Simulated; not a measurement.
# Zn8Tm4, a composed functional: a self-consistent calculation at fixed positions

Program: an electronic-structure code (development build), plane waves with its own PAW datasets. The cell is a known structure type with other elements put in, at an estimated volume. It was generated, and needn't be a real material.

## Input

Lengths are in Å, energies in eV and positions fractional. Keys for the starting density, mixing and convergence are left out.

```yaml
crystal:
  lattice:
    - [5.331148, 0.0, 0.0]
    - [-2.665574, 4.616911, 0.0]
    - [0.0, 0.0, 8.712323]
  atoms:
    - { symbol: Zn, position: [0.0, 0.0, 0.0] }
    - { symbol: Zn, position: [0.0, 0.0, 0.5] }
    - { symbol: Tm, position: [0.3333, 0.6667, 0.063] }
    - { symbol: Tm, position: [0.6666, 0.3333, 0.563] }
    - { symbol: Tm, position: [0.3333, 0.6667, 0.437] }
    - { symbol: Tm, position: [0.6667, 0.3334, 0.937] }
    - { symbol: Zn, position: [0.833, 0.666, 0.25] }
    - { symbol: Zn, position: [0.167, 0.833, 0.75] }
    - { symbol: Zn, position: [0.334, 0.167, 0.25] }
    - { symbol: Zn, position: [0.167, 0.334, 0.75] }
    - { symbol: Zn, position: [0.833, 0.167, 0.25] }
    - { symbol: Zn, position: [0.666, 0.833, 0.75] }
kpoints:
  mp_grid: { grid: [4, 4, 2], shift: [0.0, 0.0, 0.0] }
magnetization:
  spin_polarized: false
scf:
  occupations: { method: fermi_dirac }
  lower_state_search: "off"
hamiltonian:
  pseudopotentials: { kind: paw }
  xc: { exchange: { rpw86: 0.35, rpbe: 0.65 }, correlation: lyp }
basis:
  ecutwfc: 420
```

## Result

- Free energy: -78398.6063 eV per cell, -6533.2172 eV per atom (its zero depends on the PAW datasets)
- Energy extrapolated to zero smearing: -78397.9703 eV per cell
- Valence electrons: 188
- k-points at the start of the run: 14
- Spin: not polarised

Electrons near each atom are the smooth valence density's integral over a sphere (radii in Å: Zn 1.40, Tm 1.40). The spheres may overlap, only waves up to 11 Å⁻¹ are summed, and the values aren't ionic charges.

| Atom | Electrons |
|---|---|
| Zn 1 | 11.50 |
| Zn 2 | 11.50 |
| Tm 3 | 21.10 |
| Tm 4 | 21.10 |
| Tm 5 | 21.10 |
| Tm 6 | 21.10 |
| Zn 7 | 11.50 |
| Zn 8 | 11.50 |
| Zn 9 | 11.50 |
| Zn 10 | 11.50 |
| Zn 11 | 11.50 |
| Zn 12 | 11.50 |

Long-wave Fourier components of the smooth valence density, as the integral over the cell of the density times exp(-iG·r), in electrons:

| h k l | d, Å | Re | Im |
|---|---|---|---|
| 0 1 0 | 4.617 | -7.84 | 0.01 |
| 1 0 0 | 4.617 | -7.84 | -0.01 |
| 1 -1 0 | 4.617 | -7.85 | -0.01 |
| 0 0 2 | 4.356 | 12.7 | 0.00 |
| 0 1 1 | 4.080 | 7.43 | 0.00 |
| 0 1 -1 | 4.080 | -7.45 | 0.01 |
| 1 0 1 | 4.080 | -7.43 | 0.00 |
| 1 0 -1 | 4.080 | 7.45 | 0.01 |
| 1 -1 1 | 4.080 | 7.44 | 0.01 |
| 1 -1 -1 | 4.080 | -7.44 | -0.01 |
| 0 1 2 | 3.168 | -13.9 | 0.00 |
| 0 1 -2 | 3.168 | -13.9 | 0.01 |
| 1 0 2 | 3.168 | -13.9 | 0.00 |
| 1 0 -2 | 3.168 | -13.9 | -0.01 |

This state isn't known to be the ground state. Spin polarisation was switched off, and a magnetic state may lie much lower.
